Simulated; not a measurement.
# Si4Ir4, PBE: a self-consistent calculation at fixed positions

Program: an electronic-structure code (development build), plane waves with its own PAW datasets. The cell is a known structure type with other elements put in, at an estimated volume. It was generated, and needn't be a real material.

## Input

Lengths are in Å, energies in eV and positions fractional. Keys for the starting density, mixing and convergence are left out.

```yaml
crystal:
  lattice:
    - [4.699488, 0.0, 0.0]
    - [0.0, 4.699488, 0.0]
    - [0.0, 0.0, 4.699488]
  atoms:
    - { symbol: Si, position: [0.84, 0.84, 0.84] }
    - { symbol: Si, position: [0.66, 0.16, 0.34] }
    - { symbol: Si, position: [0.34, 0.66, 0.16] }
    - { symbol: Si, position: [0.16, 0.34, 0.66] }
    - { symbol: Ir, position: [0.14, 0.14, 0.14] }
    - { symbol: Ir, position: [0.36, 0.86, 0.64] }
    - { symbol: Ir, position: [0.64, 0.36, 0.86] }
    - { symbol: Ir, position: [0.86, 0.64, 0.36] }
kpoints:
  mp_grid: { grid: [4, 4, 4], shift: [0.0, 0.0, 0.0] }
magnetization:
  spin_polarized: false
scf:
  occupations: { method: fermi_dirac, width: 0.0223 }
  lower_state_search: "off"
hamiltonian:
  pseudopotentials: { kind: paw }
  xc: pbe
basis:
  ecutwfc: 420
```

## Result

- Free energy: -50288.2361 eV per cell, -6286.0295 eV per atom (its zero depends on the PAW datasets)
- Energy extrapolated to zero smearing: -50288.2359 eV per cell
- Valence electrons: 84
- k-points at the start of the run: 11
- Spin: not polarised

Electrons near each atom are the smooth valence density's integral over a sphere (radii in Å: Si 1.40, Ir 1.40). The spheres may overlap, only waves up to 11 Å⁻¹ are summed, and the values aren't ionic charges.

| Atom | Electrons |
|---|---|
| Si 1 | 4.02 |
| Si 2 | 4.02 |
| Si 3 | 4.02 |
| Si 4 | 4.02 |
| Ir 5 | 16.45 |
| Ir 6 | 16.45 |
| Ir 7 | 16.45 |
| Ir 8 | 16.45 |

Long-wave Fourier components of the smooth valence density, as the integral over the cell of the density times exp(-iG·r), in electrons:

| h k l | d, Å | Re | Im |
|---|---|---|---|
| 0 1 1 | 3.323 | 0.00 | -19.1 |
| 0 1 -1 | 3.323 | 0.00 | -19.1 |
| 1 0 1 | 3.323 | 0.00 | -19.1 |
| 1 0 -1 | 3.323 | 0.00 | 19.1 |
| 1 1 0 | 3.323 | 0.00 | -19.1 |
| 1 -1 0 | 3.323 | 0.00 | -19.1 |
| 1 1 1 | 2.713 | 9.76 | 14.5 |
| 1 1 -1 | 2.713 | 9.76 | -14.5 |
| 1 -1 1 | 2.713 | 9.76 | -14.5 |
| 1 -1 -1 | 2.713 | 9.76 | 14.5 |
| 0 0 2 | 2.350 | -6.22 | 0.00 |
| 0 2 0 | 2.350 | -6.22 | 0.00 |
| 2 0 0 | 2.350 | -6.22 | 0.00 |
| 0 1 2 | 2.102 | 0.00 | -15.4 |

This state isn't known to be the ground state.
